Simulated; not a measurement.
# H8K4N4, a composed functional: a self-consistent calculation at fixed positions

Program: an electronic-structure code (development build), plane waves with its own PAW datasets. The cell is a slab in vacuum. It was generated, and needn't be a real material.

## Input

Lengths are in Å, energies in eV and positions fractional. Keys for the starting density, mixing and convergence are left out.

```yaml
crystal:
  lattice:
    - [4.579528, 0.0, 0.0]
    - [-0.628852, -6.193053, 0.0]
    - [0.0, 0.0, 16.751986]
  atoms:
    - { symbol: H, position: [0.284986, 0.882081, 0.209432] }
    - { symbol: H, position: [0.299987, 0.883337, 0.44048] }
    - { symbol: H, position: [0.701465, 0.112507, 0.094737] }
    - { symbol: H, position: [0.721106, 0.129973, 0.323623] }
    - { symbol: H, position: [0.720769, 0.119448, 0.189686] }
    - { symbol: H, position: [0.711575, 0.128548, 0.418922] }
    - { symbol: H, position: [0.291629, 0.879757, 0.076655] }
    - { symbol: H, position: [0.277567, 0.899816, 0.311017] }
    - { symbol: K, position: [0.245287, 0.295244, 0.026429] }
    - { symbol: K, position: [0.212859, 0.294541, 0.25754] }
    - { symbol: K, position: [0.775335, 0.697056, 0.137037] }
    - { symbol: K, position: [0.759622, 0.710642, 0.370803] }
    - { symbol: "N", position: [0.277123, 0.764327, 0.024012] }
    - { symbol: "N", position: [0.286492, 0.79248, 0.255646] }
    - { symbol: "N", position: [0.706248, 0.225956, 0.144625] }
    - { symbol: "N", position: [0.701183, 0.223157, 0.373289] }
kpoints:
  mp_grid: { grid: [4, 3, 1], shift: [0.5, 0.0, 0.0] }
magnetization:
  spin_polarized: false
scf:
  occupations: { method: fermi_dirac, width: 0.026 }
  lower_state_search: "off"
hamiltonian:
  pseudopotentials: { kind: paw }
  xc: { exchange: b88, correlation: lda }
basis:
  ecutwfc: 420
```

## Result

- Free energy: -7949.2036 eV per cell, -496.8252 eV per atom (its zero depends on the PAW datasets)
- Energy extrapolated to zero smearing: -7949.1772 eV per cell
- Valence electrons: 64
- k-points at the start of the run: 6
- Spin: not polarised

Electrons near each atom are the smooth valence density's integral over a sphere (radii in Å: H 0.66, K 1.40, N 1.02). The spheres may overlap, only waves up to 11 Å⁻¹ are summed, and the values aren't ionic charges.

| Atom | Electrons |
|---|---|
| H 1 | 1.12 |
| H 2 | 0.55 |
| H 3 | 0.87 |
| H 4 | 0.99 |
| H 5 | 1.01 |
| H 6 | 1.07 |
| H 7 | 0.83 |
| H 8 | 0.79 |
| K 9 | 7.81 |
| K 10 | 7.84 |
| K 11 | 7.84 |
| K 12 | 7.83 |
| N 13 | 4.61 |
| N 14 | 5.15 |
| N 15 | 5.15 |
| N 16 | 5.17 |

Long-wave Fourier components of the smooth valence density, as its integral over the cell times exp(-iG·r), in electrons:

| h k l | d, Å | Re | Im |
|---|---|---|---|
| 0 0 1 | 16.752 | 11.8 | -41.9 |
| 0 0 2 | 8.376 | -4.13 | -2.66 |
| 0 1 0 | 6.193 | -0.15 | 0.10 |
| 0 1 1 | 5.809 | -2.00 | -2.26 |
| 0 1 -1 | 5.809 | -2.51 | -1.65 |
| 0 0 3 | 5.584 | 10.2 | -9.24 |
| 0 1 2 | 4.980 | -1.53 | 1.65 |
| 0 1 -2 | 4.980 | 0.03 | -0.81 |
| 1 0 0 | 4.556 | -2.61 | -0.48 |
| 1 0 1 | 4.396 | 3.70 | -9.29 |
| 1 0 -1 | 4.396 | -3.48 | -11.9 |
| 0 0 4 | 4.188 | -2.33 | -4.77 |
| 0 1 3 | 4.147 | 1.89 | -1.18 |
| 0 1 -3 | 4.147 | -3.95 | -1.76 |

This state isn't known to be the ground state.
